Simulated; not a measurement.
# NbLiK2F6, r2SCAN +U with spin-orbit coupling: a self-consistent calculation at fixed positions

Program: an electronic-structure code (development build), plane waves with its own PAW datasets. The cell is a known structure type with other elements put in, at an estimated volume. It was generated, and needn't be a real material.

## Input

Lengths are in Å, energies in eV and positions fractional. Keys for the starting density, mixing and convergence are left out.

```yaml
crystal:
  lattice:
    - [0.0, 4.06907881, 4.06907881]
    - [4.06907881, 0.0, 4.06907881]
    - [4.06907881, 4.06907881, 0.0]
  atoms:
    - { symbol: Nb, position: [0.0, 0.0, 0.0] }
    - { symbol: Li, position: [0.5, 0.5, 0.5] }
    - { symbol: K, position: [0.25, 0.25, 0.25] }
    - { symbol: K, position: [0.75, 0.75, 0.75] }
    - { symbol: F, position: [0.751899766, 0.248100234, 0.248100234] }
    - { symbol: F, position: [0.248100234, 0.751899766, 0.751899766] }
    - { symbol: F, position: [0.248100234, 0.751899766, 0.248100234] }
    - { symbol: F, position: [0.751899766, 0.248100234, 0.751899766] }
    - { symbol: F, position: [0.248100234, 0.248100234, 0.751899766] }
    - { symbol: F, position: [0.751899766, 0.751899766, 0.248100234] }
kpoints:
  mp_grid: { grid: [4, 4, 4], shift: [0.0, 0.0, 0.0] }
magnetization:
  noncollinear: true
  spin_orbit: true
scf:
  occupations: { method: fermi_dirac }
hamiltonian:
  pseudopotentials: { kind: paw_fr }
  xc: r2scan
  hubbard:
    projectors: all-electron-ortho-atomic
    sites: [{ species: Nb, l: d, u: 3.41, j: 0.83 }]
basis:
  ecutwfc: 500
```

## Result

- Free energy: -12715.9297 eV per cell, -1271.5930 eV per atom (its zero depends on the PAW datasets)
- Energy extrapolated to zero smearing: -12715.9291 eV per cell
- Valence electrons: 76
- k-points at the start of the run: 36 (the crystal's symmetry wasn't imposed)
- Spin: spinor wavefunctions, with every site's spin moment under 0.01 μB

Electrons near each atom are the smooth valence density's integral over a sphere (radii in Å: Nb 1.40, Li 1.40, K 1.40, F 0.96). The spheres may overlap, only waves up to 11 Å⁻¹ are summed, and the values aren't ionic charges.

| Atom | Electrons |
|---|---|
| Nb 1 | 11.85 |
| Li 2 | 3.27 |
| K 3 | 7.83 |
| K 4 | 7.83 |
| F 5 | 6.78 |
| F 6 | 6.78 |
| F 7 | 6.78 |
| F 8 | 6.78 |
| F 9 | 6.78 |
| F 10 | 6.78 |

Eigenvalues of the Hubbard occupation matrices (spin and orbital together):

- Nb 1 4d: 0.14 0.14 0.14 0.14 0.21 0.21 0.21 0.21 0.98 0.98

Long-wave Fourier components of the smooth valence density, as its integral over the cell times exp(-iG·r), in electrons:

| h k l | d, Å | Re | Im |
|---|---|---|---|
| 0 0 1 | 4.699 | 7.66 | 0.00 |
| 0 1 0 | 4.699 | 7.66 | 0.00 |
| 1 0 0 | 4.699 | 7.66 | 0.00 |
| 1 1 1 | 4.699 | 7.66 | 0.00 |
| 0 1 1 | 4.069 | 10.7 | 0.00 |
| 1 0 1 | 4.069 | 10.7 | 0.00 |
| 1 1 0 | 4.069 | 10.7 | 0.00 |
| 0 1 -1 | 2.877 | 7.16 | 0.00 |
| 1 0 -1 | 2.877 | 7.15 | 0.00 |
| 1 1 2 | 2.877 | 7.16 | 0.00 |
| 1 2 1 | 2.877 | 7.15 | 0.00 |
| 1 -1 0 | 2.877 | 7.16 | 0.00 |
| 2 1 1 | 2.877 | 7.16 | 0.00 |
| 0 1 2 | 2.454 | 3.55 | 0.00 |

A later search on this cell and these settings reached a state 158 meV per atom lower, so the state above isn't the ground state.
